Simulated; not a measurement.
# Dy4N4Br4, a composed functional: a self-consistent calculation at fixed positions

Program: an electronic-structure code (development build), plane waves with its own PAW datasets. The cell is disordered. It was generated, and needn't be a real material.

## Input

Lengths are in Å, energies in eV and positions fractional. Keys for the starting density, mixing and convergence are left out.

```yaml
crystal:
  lattice:
    - [7.914065, 0.349989, -0.324063]
    - [0.381971, 4.935681, -1.183125]
    - [-0.324223, -0.629888, 7.276104]
  atoms:
    - { symbol: Dy, position: [0.28062, 0.568954, 0.212993] }
    - { symbol: Dy, position: [0.306211, 0.896064, 0.880645] }
    - { symbol: Dy, position: [0.285996, 0.234259, 0.547837] }
    - { symbol: Dy, position: [0.891373, 0.271353, 0.172219] }
    - { symbol: "N", position: [0.746094, 0.770983, 0.426625] }
    - { symbol: "N", position: [0.003004, 0.71512, 0.980463] }
    - { symbol: "N", position: [0.092332, 0.731282, 0.545071] }
    - { symbol: "N", position: [0.484014, 0.341432, 0.895045] }
    - { symbol: Br, position: [0.630865, 0.475852, 0.557727] }
    - { symbol: Br, position: [0.910872, 0.137487, 0.569726] }
    - { symbol: Br, position: [0.687444, 0.653938, 0.953065] }
    - { symbol: Br, position: [0.555118, 0.074816, 0.238132] }
kpoints:
  mp_grid: { grid: [3, 4, 3], shift: [0.0, 0.0, 0.5] }
magnetization:
  spin_polarized: false
scf:
  occupations: { method: cold, width: 0.0169 }
  lower_state_search: "off"
hamiltonian:
  pseudopotentials: { kind: paw }
  xc: { exchange: { b88: 0.8, slater: 0.2 }, correlation: pbe }
basis:
  ecutwfc: 420
```

## Result

- Free energy: -54856.4048 eV per cell, -4571.3671 eV per atom (its zero depends on the PAW datasets)
- Energy extrapolated to zero smearing: -54856.4043 eV per cell
- Valence electrons: 128
- k-points at the start of the run: 19
- Spin: not polarised

Electrons near each atom are the smooth valence density's integral over a sphere (radii in Å: Dy 1.40, N 1.02, Br 1.40). The spheres may overlap, only waves up to 11 Å⁻¹ are summed, and the values aren't ionic charges.

| Atom | Electrons |
|---|---|
| Dy 1 | 17.81 |
| Dy 2 | 17.79 |
| Dy 3 | 17.82 |
| Dy 4 | 17.71 |
| N 5 | 4.31 |
| N 6 | 4.33 |
| N 7 | 4.37 |
| N 8 | 4.41 |
| Br 9 | 6.08 |
| Br 10 | 6.00 |
| Br 11 | 6.03 |
| Br 12 | 6.16 |

Long-wave Fourier components of the smooth valence density, as its integral over the cell times exp(-iG·r), in electrons:

| h k l | d, Å | Re | Im |
|---|---|---|---|
| 1 0 0 | 7.854 | -2.85 | -24.4 |
| 0 0 1 | 6.921 | 3.48 | -12.5 |
| 1 0 -1 | 5.330 | -10.4 | 11.4 |
| 1 0 1 | 5.065 | 8.62 | -7.68 |
| 0 1 0 | 4.799 | -5.86 | -8.75 |
| 0 1 -1 | 4.683 | 8.47 | -0.30 |
| 1 1 0 | 4.300 | 7.26 | -5.67 |
| 1 1 -1 | 4.289 | 4.55 | -3.94 |
| 2 0 0 | 3.927 | -27.8 | 26.9 |
| 1 -1 0 | 3.916 | -7.12 | 1.38 |
| 1 -1 1 | 3.800 | 4.81 | 14.8 |
| 2 0 -1 | 3.493 | -0.09 | 9.25 |
| 0 1 1 | 3.471 | -7.12 | 30.3 |
| 0 0 2 | 3.461 | 6.39 | -9.92 |

This state isn't known to be the ground state.
